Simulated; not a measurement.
# Zn2V4O8, PBE: a self-consistent calculation at fixed positions

Program: an electronic-structure code (development build), plane waves with its own PAW datasets. The cell is disordered. It was generated, and needn't be a real material.

## Input

Lengths are in Å, energies in eV and positions fractional. Keys for the starting density, mixing and convergence are left out.

```yaml
crystal:
  lattice:
    - [6.142298, 0.408649, -0.161819]
    - [-0.019111, 5.153041, 0.353619]
    - [0.42961, -0.286855, 4.717943]
  atoms:
    - { symbol: Zn, position: [0.438232, 0.608639, 0.52369] }
    - { symbol: Zn, position: [0.625756, 0.99522, 0.275529] }
    - { symbol: V, position: [0.884906, 0.147822, 0.67253] }
    - { symbol: V, position: [0.425942, 0.149466, 0.754825] }
    - { symbol: V, position: [0.273693, 0.706786, 0.036886] }
    - { symbol: V, position: [0.785508, 0.554261, 0.057817] }
    - { symbol: O, position: [0.073907, 0.590204, 0.543839] }
    - { symbol: O, position: [0.992057, 0.860981, 0.327556] }
    - { symbol: O, position: [0.112943, 0.379014, 0.270421] }
    - { symbol: O, position: [0.312753, 0.140274, 0.215952] }
    - { symbol: O, position: [0.671382, 0.809759, 0.70283] }
    - { symbol: O, position: [0.182352, 0.874325, 0.616682] }
    - { symbol: O, position: [0.070455, 0.087187, 0.078637] }
    - { symbol: O, position: [0.802357, 0.556188, 0.529747] }
kpoints:
  mp_grid: { grid: [3, 4, 4], shift: [0.5, 0.5, 0.0] }
magnetization:
  spin_polarized: false
scf:
  occupations: { method: fermi_dirac }
  lower_state_search: "off"
hamiltonian:
  pseudopotentials: { kind: paw }
  xc: pbe
basis:
  ecutwfc: 420
```

## Result

- Free energy: -22798.5210 eV per cell, -1628.4658 eV per atom (its zero depends on the PAW datasets)
- Energy extrapolated to zero smearing: -22798.2976 eV per cell
- Valence electrons: 124
- k-points at the start of the run: 24
- Spin: not polarised

Electrons near each atom are the smooth valence density's integral over a sphere (radii in Å: Zn 1.40, V 1.40, O 0.95). The spheres may overlap, only waves up to 11 Å⁻¹ are summed, and the values aren't ionic charges.

| Atom | Electrons |
|---|---|
| Zn 1 | 11.68 |
| Zn 2 | 11.45 |
| V 3 | 11.94 |
| V 4 | 11.98 |
| V 5 | 11.98 |
| V 6 | 11.81 |
| O 7 | 5.52 |
| O 8 | 5.54 |
| O 9 | 5.53 |
| O 10 | 5.55 |
| O 11 | 5.61 |
| O 12 | 5.63 |
| O 13 | 5.52 |
| O 14 | 5.57 |

Long-wave Fourier components of the smooth valence density, as the integral over the cell of the density times exp(-iG·r), in electrons:

| h k l | d, Å | Re | Im |
|---|---|---|---|
| 1 0 0 | 6.136 | 0.36 | -2.30 |
| 0 1 0 | 5.156 | 5.88 | 10.5 |
| 0 0 1 | 4.737 | -9.10 | -1.29 |
| 1 1 0 | 4.070 | -2.13 | -4.64 |
| 1 0 1 | 3.863 | -1.91 | -9.07 |
| 1 -1 0 | 3.835 | -5.28 | 0.86 |
| 1 0 -1 | 3.646 | 3.56 | 1.00 |
| 0 1 1 | 3.495 | 5.31 | -1.31 |
| 0 1 -1 | 3.482 | -3.30 | -4.78 |
| 1 1 1 | 3.154 | -1.13 | 2.00 |
| 2 0 0 | 3.068 | -5.04 | 6.67 |
| 1 -1 1 | 3.032 | 0.00 | -9.64 |
| 1 1 -1 | 3.024 | -6.08 | -16.5 |
| 1 -1 -1 | 2.932 | -4.10 | -9.24 |

This state isn't known to be the ground state.
